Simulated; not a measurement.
# WMn2S4, r2SCAN +U with spin-orbit coupling: a self-consistent calculation at fixed positions

Program: an electronic-structure code (development build), plane waves with its own PAW datasets. The cell is a known structure type with other elements put in, at an estimated volume. It was generated, and needn't be a real material.

## Input

Lengths are in Å, energies in eV and positions fractional. Keys for the starting density, mixing and convergence are left out.

```yaml
crystal:
  lattice:
    - [0.0, 5.404815, 0.0]
    - [5.404815, 0.0, 0.0]
    - [2.702408, 2.702408, -4.997857]
  atoms:
    - { symbol: W, position: [0.0, 0.0, 0.0], spin: 1, spin_axis: [0.0, 1.0, 0.0] }
    - { symbol: Mn, position: [0.0, 0.5, 0.0], spin: 4.5, spin_axis: [0.0, 1.0, 0.0] }
    - { symbol: Mn, position: [0.5, 0.0, 0.0], spin: 4.5, spin_axis: [0.0, 1.0, 0.0] }
    - { symbol: S, position: [0.357, 0.357, 0.7622] }
    - { symbol: S, position: [0.643, 0.1192, 0.2378] }
    - { symbol: S, position: [0.8808, 0.8808, 0.7622] }
    - { symbol: S, position: [0.1192, 0.643, 0.2378] }
kpoints:
  mp_grid: { grid: [4, 4, 4], shift: [0.0, 0.0, 0.0] }
magnetization:
  noncollinear: true
  spin_orbit: true
scf:
  occupations: { method: gaussian, width: 0.046 }
hamiltonian:
  pseudopotentials: { kind: paw_fr }
  xc: r2scan
  hubbard:
    projectors: all-electron-ortho-atomic
    sites:
      - { species: Mn, l: d, u_eff: 6.75 }
      - { species: W, l: d, u_eff: 2.76 }
basis:
  ecutwfc: 500
```

## Result

- Free energy: -21797.0608 eV per cell, -3113.8658 eV per atom (its zero depends on the PAW datasets)
- Energy extrapolated to zero smearing: -21797.0608 eV per cell
- Valence electrons: 68
- k-points at the start of the run: 26
- Spin: spinor wavefunctions
- Total spin moment of the cell: about (0.0, 8.0, 0.0) μB

Electrons near each atom are the smooth valence density's integral over a sphere (radii in Å: W 1.40, Mn 1.40, S 1.32). The spheres may overlap, only waves up to 11 Å⁻¹ are summed, and the values aren't ionic charges. The spin moments are the program's own, under a smooth weight round each atom that overlaps its neighbours', so an atom can show some of a neighbour's spin and they needn't add up to the total.

| Atom | Electrons | Spin moment (x, y, z), μB |
|---|---|---|
| W 1 | 13.41 | 0.00, -0.67, 0.00 |
| Mn 2 | 14.71 | 0.00, 4.08, 0.00 |
| Mn 3 | 14.71 | 0.00, 4.08, 0.00 |
| S 4 | 5.78 | 0.00, 0.05, 0.00 |
| S 5 | 5.78 | 0.00, 0.05, 0.00 |
| S 6 | 5.78 | 0.00, 0.05, 0.00 |
| S 7 | 5.78 | 0.00, 0.05, 0.00 |

Eigenvalues of the Hubbard occupation matrices (spin and orbital together):

- W 1 5d: 0.30 0.35 0.40 0.40 0.44 0.45 0.47 0.48 0.87 0.92
- Mn 2 3d: 0.04 0.07 0.08 0.10 0.10 0.97 0.98 0.99 0.99 0.99
- Mn 3 3d: 0.04 0.07 0.09 0.10 0.10 0.97 0.98 0.99 0.99 0.99

Long-wave Fourier components of the smooth valence density, as its integral over the cell times exp(-iG·r), in electrons:

| h k l | d, Å | Re | Im |
|---|---|---|---|
| 0 0 1 | 4.998 | 37.7 | 0.00 |
| 0 1 0 | 4.754 | 11.5 | 0.00 |
| 0 1 1 | 4.754 | 11.5 | 0.00 |
| 1 0 0 | 4.754 | 11.5 | 0.00 |
| 1 0 1 | 4.754 | 11.5 | 0.00 |
| 1 -1 0 | 3.822 | -13.9 | 0.00 |
| 1 1 1 | 3.822 | -13.9 | 0.00 |
| 1 1 0 | 3.036 | -13.3 | 10.9 |
| 1 1 2 | 3.036 | -13.3 | -10.9 |
| 1 -1 1 | 3.036 | -13.3 | 10.9 |
| 1 -1 -1 | 3.036 | -13.3 | -10.9 |
| 0 1 2 | 2.836 | 6.44 | 0.00 |
| 1 0 2 | 2.836 | 6.44 | 0.00 |
| 0 1 -1 | 2.836 | 6.44 | 0.00 |

This state isn't known to be the ground state.
